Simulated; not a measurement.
# BaV2Ir2O8, PBE +U: a self-consistent calculation at fixed positions

Program: an electronic-structure code (development build), plane waves with its own PAW datasets. The cell is a known structure type with other elements put in, at an estimated volume. It was generated, and needn't be a real material.

## Input

Lengths are in Å, energies in eV and positions fractional. Keys for the starting density, mixing and convergence are left out.

```yaml
crystal:
  lattice:
    - [2.52920118, 4.38070164, 0.0]
    - [-2.52920118, 4.38070164, 0.0]
    - [0.0, -2.92046776, 7.47421511]
  atoms:
    - { symbol: Ba, position: [0.0, 0.0, 0.0] }
    - { symbol: V, position: [0.42458, 0.42458, 0.27374], spin: -2.0 }
    - { symbol: V, position: [0.57542, 0.57542, 0.72626], spin: -2.0 }
    - { symbol: Ir, position: [0.16972, 0.16972, 0.50916], spin: 1.0 }
    - { symbol: Ir, position: [0.83028, 0.83028, 0.49084], spin: 1.0 }
    - { symbol: O, position: [0.3507, 0.3507, 0.0521] }
    - { symbol: O, position: [0.6493, 0.6493, 0.9479] }
    - { symbol: O, position: [0.8775, 0.5655, 0.6585] }
    - { symbol: O, position: [0.2155, 0.8775, 0.6585] }
    - { symbol: O, position: [0.5655, 0.2155, 0.6585] }
    - { symbol: O, position: [0.1225, 0.4345, 0.3415] }
    - { symbol: O, position: [0.7845, 0.1225, 0.3415] }
    - { symbol: O, position: [0.4345, 0.7845, 0.3415] }
kpoints:
  mp_grid: { grid: [4, 4, 3], shift: [0.0, 0.0, 0.5] }
magnetization:
  spin_polarized: true
scf:
  occupations: { method: fermi_dirac }
hamiltonian:
  pseudopotentials: { kind: paw }
  xc: pbe
  hubbard:
    projectors: all-electron-ortho-atomic
    sites: [{ species: V, l: d, u_eff: 4.88 }]
basis:
  ecutwfc: 420
```

## Result

- Free energy: -40176.0144 eV per cell, -3090.4626 eV per atom (its zero depends on the PAW datasets)
- Energy extrapolated to zero smearing: -40176.0079 eV per cell
- Valence electrons: 118
- k-points at the start of the run: 26 (the crystal's symmetry wasn't imposed)
- Spin: collinear
- Total spin moment of the cell: about -2.0 μB

Electrons near each atom are the smooth valence density's integral over a sphere (radii in Å: Ba 1.40, V 1.40, Ir 1.40, O 0.95). The spheres may overlap, only waves up to 11 Å⁻¹ are summed, and the values aren't ionic charges. The spin moments are the program's own, from other spheres that don't overlap.

| Atom | Electrons | Spin moment, μB |
|---|---|---|
| Ba 1 | 7.32 | 0.00 |
| V 2 | 14.72 | -0.66 |
| V 3 | 14.72 | -0.66 |
| Ir 4 | 16.32 | -0.08 |
| Ir 5 | 16.32 | -0.08 |
| O 6 | 5.74 | 0.05 |
| O 7 | 5.74 | 0.05 |
| O 8 | 5.81 | 0.03 |
| O 9 | 5.81 | 0.02 |
| O 10 | 5.81 | 0.01 |
| O 11 | 5.82 | 0.01 |
| O 12 | 5.81 | 0.02 |
| O 13 | 5.81 | 0.03 |

Long-wave Fourier components of the smooth valence density, as its integral over the cell times exp(-iG·r), in electrons:

| h k l | d, Å | Re | Im |
|---|---|---|---|
| 0 0 1 | 7.474 | -33.8 | 0.00 |
| 0 1 0 | 4.299 | -5.99 | 0.01 |
| 1 0 0 | 4.299 | -5.99 | 0.02 |
| 1 1 -1 | 4.299 | -6.00 | 0.03 |
| 0 1 -1 | 4.080 | 1.23 | -0.04 |
| 1 0 -1 | 4.080 | 1.23 | 0.01 |
| 1 1 0 | 4.080 | 1.23 | -0.03 |
| 0 0 2 | 3.737 | 6.08 | 0.00 |
| 0 1 1 | 3.452 | -20.1 | -0.02 |
| 1 0 1 | 3.452 | -20.1 | -0.03 |
| 1 1 -2 | 3.452 | -20.1 | -0.05 |
| 0 1 -2 | 3.134 | 26.9 | 0.04 |
| 1 0 -2 | 3.134 | 26.9 | 0.00 |
| 1 1 1 | 3.134 | 26.9 | 0.04 |

This state isn't known to be the ground state.
